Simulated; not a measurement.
# Cl4, PBEsol: a self-consistent calculation at fixed positions

Program: an electronic-structure code (development build), plane waves with its own PAW datasets. The cell is a known structure type with other elements put in, at an estimated volume. It was generated, and needn't be a real material.

## Input

Lengths are in Å, energies in eV and positions fractional. Keys for the starting density, mixing and convergence are left out.

```yaml
crystal:
  lattice:
    - [3.126787, 2.139153, 0.0]
    - [3.126787, -2.139153, 0.0]
    - [0.0, 0.0, -8.17952]
  atoms:
    - { symbol: Cl, position: [0.1361, 0.8639, 0.8895] }
    - { symbol: Cl, position: [0.3639, 0.6361, 0.3895] }
    - { symbol: Cl, position: [0.8639, 0.1361, 0.1105] }
    - { symbol: Cl, position: [0.6361, 0.3639, 0.6105] }
kpoints:
  mp_grid: { grid: [5, 5, 3], shift: [0.0, 0.0, 0.5] }
magnetization:
  spin_polarized: false
scf:
  occupations: { method: gaussian, width: 0.0282 }
  lower_state_search: "off"
hamiltonian:
  pseudopotentials: { kind: paw }
  xc: pbesol
basis:
  ecutwfc: 420
```

## Result

- Free energy: -4242.9590 eV per cell, -1060.7398 eV per atom (its zero depends on the PAW datasets)
- Energy extrapolated to zero smearing: -4242.9590 eV per cell
- Valence electrons: 28
- k-points at the start of the run: 18
- Spin: not polarised

Electrons near each atom are the smooth valence density's integral over a sphere (radii in Å: Cl 1.28). The spheres may overlap, only waves up to 11 Å⁻¹ are summed, and the values aren't ionic charges.

| Atom | Electrons |
|---|---|
| Cl 1 | 6.04 |
| Cl 2 | 6.04 |
| Cl 3 | 6.04 |
| Cl 4 | 6.04 |

Long-wave Fourier components of the smooth valence density, as its integral over the cell times exp(-iG·r), in electrons:

| h k l | d, Å | Re | Im |
|---|---|---|---|
| 0 0 2 | 4.090 | 3.48 | 0.00 |
| 1 0 1 | 3.242 | 7.45 | 0.00 |
| 1 0 -1 | 3.242 | 7.45 | 0.00 |
| 0 1 1 | 3.242 | 7.45 | 0.00 |
| 0 1 -1 | 3.242 | 7.45 | 0.00 |
| 1 1 0 | 3.127 | 13.9 | 0.00 |
| 0 1 2 | 2.673 | -8.42 | 0.00 |
| 0 1 -2 | 2.673 | 8.42 | 0.00 |
| 1 0 2 | 2.673 | 8.42 | 0.00 |
| 1 0 -2 | 2.673 | -8.42 | 0.00 |
| 1 1 2 | 2.484 | 1.85 | 0.00 |
| 1 1 -2 | 2.484 | 1.85 | 0.00 |
| 0 1 3 | 2.158 | -2.64 | 0.00 |
| 0 1 -3 | 2.158 | -2.64 | 0.00 |

This state isn't known to be the ground state.
